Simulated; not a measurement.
# Ag4O4Ni2, r2SCAN: a self-consistent calculation at fixed positions

Program: an electronic-structure code (development build), plane waves with its own PAW datasets. The cell matches entry 1528977 of the Crystallography Open Database, at 1.032 times its volume per atom.

## Input

Lengths are in Å, energies in eV and positions fractional. Keys for the starting density, mixing and convergence are left out.

```yaml
crystal:
  lattice:
    - [0.0, 1.70061108, 16.23017893]
    - [2.94554181, 0.0, 0.0]
    - [0.0, -1.70061108, 8.11508947]
  atoms:
    - { symbol: Ag, position: [0.2137, 0.0, 0.2137], spin: 0.0 }
    - { symbol: Ag, position: [0.7137, 0.5, 0.2137], spin: 0.0 }
    - { symbol: Ag, position: [0.2863, 0.5, 0.7863], spin: 0.0 }
    - { symbol: Ag, position: [0.7863, 0.0, 0.7863], spin: 0.0 }
    - { symbol: O, position: [0.3762, 0.0, 0.3762], spin: 0.0 }
    - { symbol: O, position: [0.8762, 0.5, 0.3762], spin: 0.0 }
    - { symbol: O, position: [0.1238, 0.5, 0.6238], spin: 0.0 }
    - { symbol: O, position: [0.6238, 0.0, 0.6238], spin: 0.0 }
    - { symbol: Ni, position: [0.0, 0.0, 0.0], spin: 2.0 }
    - { symbol: Ni, position: [0.5, 0.5, 0.0], spin: -2.0 }
kpoints:
  mp_grid: { grid: [4, 6, 7], shift: [0.5, 0.5, 0.5] }
magnetization:
  spin_polarized: true
scf:
  occupations: { method: fermi_dirac, width: 0.0409 }
hamiltonian:
  pseudopotentials: { kind: paw }
  xc: r2scan
basis:
  ecutwfc: 500
```

## Result

- Free energy: -44376.2687 eV per cell, -4437.6269 eV per atom (its zero depends on the PAW datasets)
- Energy extrapolated to zero smearing: -44376.2567 eV per cell
- Valence electrons: 136
- k-points at the start of the run: 42
- Spin: collinear
- Total spin moment of the cell: about 0.0 μB

Electrons near each atom are the smooth valence density's integral over a sphere (radii in Å: Ag 1.40, O 0.95, Ni 1.38). The spheres may overlap, only waves up to 11 Å⁻¹ are summed, and the values aren't ionic charges. The spin moments are the program's own, from other spheres that don't overlap.

| Atom | Electrons | Spin moment, μB |
|---|---|---|
| Ag 1 | 18.00 | -0.01 |
| Ag 2 | 18.00 | 0.01 |
| Ag 3 | 18.00 | 0.01 |
| Ag 4 | 18.00 | -0.01 |
| O 5 | 5.63 | 0.02 |
| O 6 | 5.63 | -0.02 |
| O 7 | 5.63 | -0.02 |
| O 8 | 5.63 | 0.02 |
| Ni 9 | 18.08 | 1.08 |
| Ni 10 | 18.08 | -1.09 |

Long-wave Fourier components of the smooth valence density, as its integral over the cell times exp(-iG·r), in electrons:

| h k l | d, Å | Re | Im |
|---|---|---|---|
| 2 0 1 | 8.115 | 5.16 | 0.00 |
| 4 0 2 | 4.058 | 17.4 | 0.00 |
| 6 0 3 | 2.705 | 54.2 | 0.00 |
| 0 0 1 | 2.537 | 23.5 | 0.00 |
| 1 1 0 | 2.537 | 23.5 | 0.00 |
| 1 -1 0 | 2.537 | 23.5 | 0.00 |
| 2 0 0 | 2.497 | -14.3 | 0.00 |
| 1 1 1 | 2.497 | -14.3 | 0.00 |
| 1 -1 1 | 2.497 | -14.3 | 0.00 |
| 2 0 2 | 2.353 | 33.9 | 0.00 |
| 3 1 1 | 2.353 | 33.9 | 0.00 |
| 3 -1 1 | 2.353 | 33.9 | 0.00 |
| 4 0 1 | 2.260 | 68.8 | 0.00 |
| 3 1 2 | 2.260 | 68.8 | 0.00 |

This state isn't known to be the ground state.
